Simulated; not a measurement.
# PdO2Cr, r2SCAN: a self-consistent calculation at fixed positions

Program: an electronic-structure code (development build), plane waves with its own PAW datasets. The cell is a crystal's, with a point defect. It was generated, and needn't be a real material.

## Input

Lengths are in Å, energies in eV and positions fractional. Keys for the starting density, mixing and convergence are left out.

```yaml
crystal:
  lattice:
    - [2.978053, -0.005688, 0.011173]
    - [-1.493952, 2.558345, -0.00752]
    - [0.024703, -1.707944, 5.701963]
  atoms:
    - { symbol: Pd, position: [0.984478, 0.998735, 0.003651] }
    - { symbol: O, position: [0.088556, 0.202067, 0.309405] }
    - { symbol: O, position: [0.868627, 0.759458, 0.67673] }
    - { symbol: Cr, position: [0.489536, 0.964133, 0.484479] }
kpoints:
  mp_grid: { grid: [7, 7, 3], shift: [0.0, 0.5, 0.5] }
magnetization:
  spin_polarized: false
scf:
  occupations: { method: fermi_dirac, width: 0.0188 }
  lower_state_search: "off"
hamiltonian:
  pseudopotentials: { kind: paw }
  xc: r2scan
basis:
  ecutwfc: 500
```

## Result

- Free energy: -11504.0454 eV per cell, -2876.0114 eV per atom (its zero depends on the PAW datasets)
- Energy extrapolated to zero smearing: -11504.0421 eV per cell
- Valence electrons: 44
- k-points at the start of the run: 74
- Spin: not polarised

Electrons near each atom are the smooth valence density's integral over a sphere (radii in Å: Pd 1.40, O 0.95, Cr 1.40). The spheres may overlap, only waves up to 11 Å⁻¹ are summed, and the values aren't ionic charges.

| Atom | Electrons |
|---|---|
| Pd 1 | 18.09 |
| O 2 | 5.95 |
| O 3 | 5.81 |
| Cr 4 | 14.07 |

Long-wave Fourier components of the smooth valence density, as the integral over the cell of the density times exp(-iG·r), in electrons:

| h k l | d, Å | Re | Im |
|---|---|---|---|
| 0 0 1 | 5.700 | -0.84 | -1.71 |
| 0 0 2 | 2.850 | 14.3 | 0.71 |
| 1 -1 0 | 2.546 | 7.78 | 2.31 |
| 1 0 0 | 2.542 | 7.66 | 1.24 |
| 0 1 -1 | 2.528 | 8.17 | -0.24 |
| 1 -1 1 | 2.473 | 19.8 | 0.25 |
| 1 0 -1 | 2.456 | 19.6 | 1.09 |
| 0 1 0 | 2.447 | 18.7 | 2.03 |
| 1 0 1 | 2.208 | 9.67 | 0.72 |
| 1 -1 -1 | 2.200 | 9.33 | -0.73 |
| 0 1 -2 | 2.195 | 9.92 | 0.49 |
| 1 -1 2 | 2.066 | -5.27 | -0.54 |
| 1 0 -2 | 2.048 | -5.27 | 1.70 |
| 0 1 1 | 2.046 | -4.70 | -3.27 |

This state isn't known to be the ground state. Spin polarisation was switched off, and a magnetic state may lie much lower.
